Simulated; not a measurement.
# Li2Ni2S4, r2SCAN +U: a self-consistent calculation at fixed positions

Program: an electronic-structure code (development build), plane waves with its own PAW datasets. The cell is a known structure type with other elements put in, at an estimated volume. It was generated, and needn't be a real material.

## Input

Lengths are in Å, energies in eV and positions fractional. Keys for the starting density, mixing and convergence are left out.

```yaml
crystal:
  lattice:
    - [1.68852097, 0.97487161, 6.17312578]
    - [-1.68852097, 2.92460378, 0.0]
    - [1.68852097, 4.87433596, -6.17312578]
  atoms:
    - { symbol: Li, position: [0.0, 0.5, 0.5] }
    - { symbol: Li, position: [0.5, 0.5, 0.0] }
    - { symbol: Ni, position: [0.0, 0.0, 0.0] }
    - { symbol: Ni, position: [0.5, 0.0, 0.5] }
    - { symbol: S, position: [0.0324, 0.2662, 0.2338] }
    - { symbol: S, position: [0.5324, 0.2662, 0.7338] }
    - { symbol: S, position: [0.4676, 0.7338, 0.2662] }
    - { symbol: S, position: [0.9676, 0.7338, 0.7662] }
kpoints:
  mp_grid: { grid: [4, 6, 3], shift: [0.5, 0.0, 0.5] }
magnetization:
  spin_polarized: true
scf:
  occupations: { method: fermi_dirac }
hamiltonian:
  pseudopotentials: { kind: paw }
  xc: r2scan
  hubbard:
    projectors: all-electron-ortho-atomic
    sites: [{ species: Ni, l: d, u_eff: 5.86 }]
basis:
  ecutwfc: 500
```

## Result

- Free energy: -15726.3217 eV per cell, -1965.7902 eV per atom (its zero depends on the PAW datasets)
- Energy extrapolated to zero smearing: -15726.2803 eV per cell
- Valence electrons: 66
- k-points at the start of the run: 24
- Spin: collinear
- Total spin moment of the cell: about 2.1 μB

Electrons near each atom are the smooth valence density's integral over a sphere (radii in Å: Li 1.40, Ni 1.38, S 1.32). The spheres may overlap, only waves up to 11 Å⁻¹ are summed, and the values aren't ionic charges. The spin moments are the program's own, from other spheres that don't overlap.

| Atom | Electrons | Spin moment, μB |
|---|---|---|
| Li 1 | 2.60 | 0.02 |
| Li 2 | 2.60 | 0.02 |
| Ni 3 | 17.85 | 1.40 |
| Ni 4 | 17.85 | 1.40 |
| S 5 | 5.45 | -0.15 |
| S 6 | 5.45 | -0.15 |
| S 7 | 5.45 | -0.15 |
| S 8 | 5.45 | -0.15 |

Long-wave Fourier components of the smooth valence density, as its integral over the cell times exp(-iG·r), in electrons:

| h k l | d, Å | Re | Im |
|---|---|---|---|
| 1 0 -1 | 6.173 | 34.1 | 0.00 |
| 2 0 -2 | 3.087 | 22.0 | 0.00 |
| 1 0 1 | 2.889 | 22.0 | 0.00 |
| 0 1 0 | 2.889 | 22.0 | 0.00 |
| 0 1 2 | 2.889 | 22.0 | 0.00 |
| 1 1 1 | 2.789 | 20.5 | 0.00 |
| 1 -1 -1 | 2.789 | 20.5 | 0.00 |
| 0 0 2 | 2.789 | 20.5 | 0.00 |
| 2 0 0 | 2.473 | 34.0 | 0.00 |
| 1 1 -1 | 2.473 | 33.9 | 0.00 |
| 1 -1 -3 | 2.473 | 33.9 | 0.00 |
| 2 1 0 | 2.295 | 17.3 | 0.00 |
| 2 -1 -2 | 2.295 | 17.3 | 0.00 |
| 1 0 -3 | 2.295 | 17.3 | 0.00 |

This state isn't known to be the ground state.
